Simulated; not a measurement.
# CuBr2Ca2O2, LDA with spin-orbit coupling: a self-consistent calculation at fixed positions

Program: an electronic-structure code (development build), plane waves with its own PAW datasets. The cell is a known structure type with other elements put in, then strained and with its atoms displaced. It was generated, and needn't be a real material.

## Input

Lengths are in Å, energies in eV and positions fractional. Keys for the starting density, mixing and convergence are left out.

```yaml
crystal:
  lattice:
    - [-0.110021, 4.032971, 0.053665]
    - [3.91598, -0.110021, 0.012504]
    - [1.878684, 1.857196, -7.5269]
  atoms:
    - { symbol: Cu, position: [0.489758, 0.507575, 0.997105], spin: 1, spin_axis: [0.23551, 0.23282, -0.94357] }
    - { symbol: Br, position: [0.341963, 0.355492, 0.351647] }
    - { symbol: Br, position: [0.674741, 0.69921, 0.63345] }
    - { symbol: Ca, position: [0.081277, 0.112972, 0.781194] }
    - { symbol: Ca, position: [0.924216, 0.875488, 0.221315] }
    - { symbol: O, position: [0.510622, 0.02858, 0.989229] }
    - { symbol: O, position: [0.019265, 0.532348, 0.986167] }
kpoints:
  mp_grid: { grid: [5, 5, 3], shift: [0.5, 0.0, 0.0] }
magnetization:
  noncollinear: true
  spin_orbit: true
scf:
  occupations: { method: fermi_dirac }
hamiltonian:
  pseudopotentials: { kind: paw_fr }
  xc: lda
basis:
  ecutwfc: 420
```

## Result

- Free energy: -16608.4643 eV per cell, -2372.6378 eV per atom (its zero depends on the PAW datasets)
- Energy extrapolated to zero smearing: -16608.4475 eV per cell
- Valence electrons: 65
- k-points at the start of the run: 75
- Spin: spinor wavefunctions, with every site's spin moment under 0.01 μB

Electrons near each atom are the smooth valence density's integral over a sphere (radii in Å: Cu 1.40, Br 1.40, Ca 1.40, O 0.95). The spheres may overlap, only waves up to 11 Å⁻¹ are summed, and the values aren't ionic charges.

| Atom | Electrons |
|---|---|
| Cu 1 | 19.08 |
| Br 2 | 6.18 |
| Br 3 | 6.16 |
| Ca 4 | 8.49 |
| Ca 5 | 8.45 |
| O 6 | 5.61 |
| O 7 | 5.59 |

Long-wave Fourier components of the smooth valence density, as its integral over the cell times exp(-iG·r), in electrons:

| h k l | d, Å | Re | Im |
|---|---|---|---|
| 0 0 1 | 7.558 | 25.3 | 0.87 |
| 1 0 0 | 3.918 | -8.21 | -1.28 |
| 1 0 1 | 3.865 | -10.3 | -1.68 |
| 0 1 0 | 3.794 | -9.78 | 1.90 |
| 0 1 1 | 3.780 | -8.18 | 1.19 |
| 0 0 2 | 3.779 | 11.9 | 2.18 |
| 1 0 -1 | 3.189 | -12.0 | -1.66 |
| 1 0 2 | 3.105 | -16.2 | -1.03 |
| 0 1 -1 | 3.101 | -14.8 | -0.47 |
| 0 1 2 | 3.079 | -13.8 | -0.45 |
| 1 -1 0 | 2.887 | 21.2 | 0.80 |
| 1 1 1 | 2.731 | 20.4 | 1.52 |
| 1 -1 -1 | 2.710 | 6.95 | 0.72 |
| 1 -1 1 | 2.684 | 1.84 | -0.13 |

This state isn't known to be the ground state.
